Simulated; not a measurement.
# P2Ni2Dy, PBE: a self-consistent calculation at fixed positions

Program: an electronic-structure code (development build), plane waves with its own PAW datasets. The cell is a known structure type with other elements put in, at an estimated volume. It was generated, and needn't be a real material.

## Input

Lengths are in Å, energies in eV and positions fractional. Keys for the starting density, mixing and convergence are left out.

```yaml
crystal:
  lattice:
    - [0.0, 3.810994, 0.0]
    - [3.810994, 0.0, 0.0]
    - [1.905497, 1.905497, -4.607955]
  atoms:
    - { symbol: P, position: [0.375, 0.375, 0.25] }
    - { symbol: P, position: [0.625, 0.625, 0.75] }
    - { symbol: Ni, position: [0.75, 0.25, 0.5] }
    - { symbol: Ni, position: [0.25, 0.75, 0.5] }
    - { symbol: Dy, position: [0.0, 0.0, 0.0] }
kpoints:
  mp_grid: { grid: [5, 5, 4], shift: [0.5, 0.5, 0.5] }
magnetization:
  spin_polarized: false
scf:
  occupations: { method: cold, width: 0.1396 }
  lower_state_search: "off"
hamiltonian:
  pseudopotentials: { kind: paw }
  xc: pbe
basis:
  ecutwfc: 420
```

## Result

- Free energy: -23797.1411 eV per cell, -4759.4282 eV per atom (its zero depends on the PAW datasets)
- Energy extrapolated to zero smearing: -23797.1268 eV per cell
- Valence electrons: 66
- k-points at the start of the run: 30
- Spin: not polarised

Electrons near each atom are the smooth valence density's integral over a sphere (radii in Å: P 1.39, Ni 1.38, Dy 1.40). The spheres may overlap, only waves up to 11 Å⁻¹ are summed, and the values aren't ionic charges.

| Atom | Electrons |
|---|---|
| P 1 | 5.25 |
| P 2 | 5.25 |
| Ni 3 | 18.38 |
| Ni 4 | 18.38 |
| Dy 5 | 18.12 |

Long-wave Fourier components of the smooth valence density, as its integral over the cell times exp(-iG·r), in electrons:

| h k l | d, Å | Re | Im |
|---|---|---|---|
| 0 0 1 | 4.608 | -15.6 | 0.00 |
| 0 1 0 | 3.522 | 10.7 | 0.00 |
| 0 1 1 | 3.522 | 10.7 | 0.00 |
| 1 0 0 | 3.522 | 10.7 | 0.00 |
| 1 0 1 | 3.522 | 10.7 | 0.00 |
| 1 1 1 | 2.695 | -11.5 | 0.00 |
| 1 -1 0 | 2.695 | -11.5 | 0.00 |
| 0 1 2 | 2.392 | 11.8 | 0.00 |
| 0 1 -1 | 2.392 | 11.8 | 0.00 |
| 1 0 2 | 2.392 | 11.8 | 0.00 |
| 1 0 -1 | 2.392 | 11.8 | 0.00 |
| 1 1 0 | 2.326 | 33.7 | 0.00 |
| 1 1 2 | 2.326 | 33.7 | 0.00 |
| 1 -1 1 | 2.326 | 33.7 | 0.00 |

This state isn't known to be the ground state.
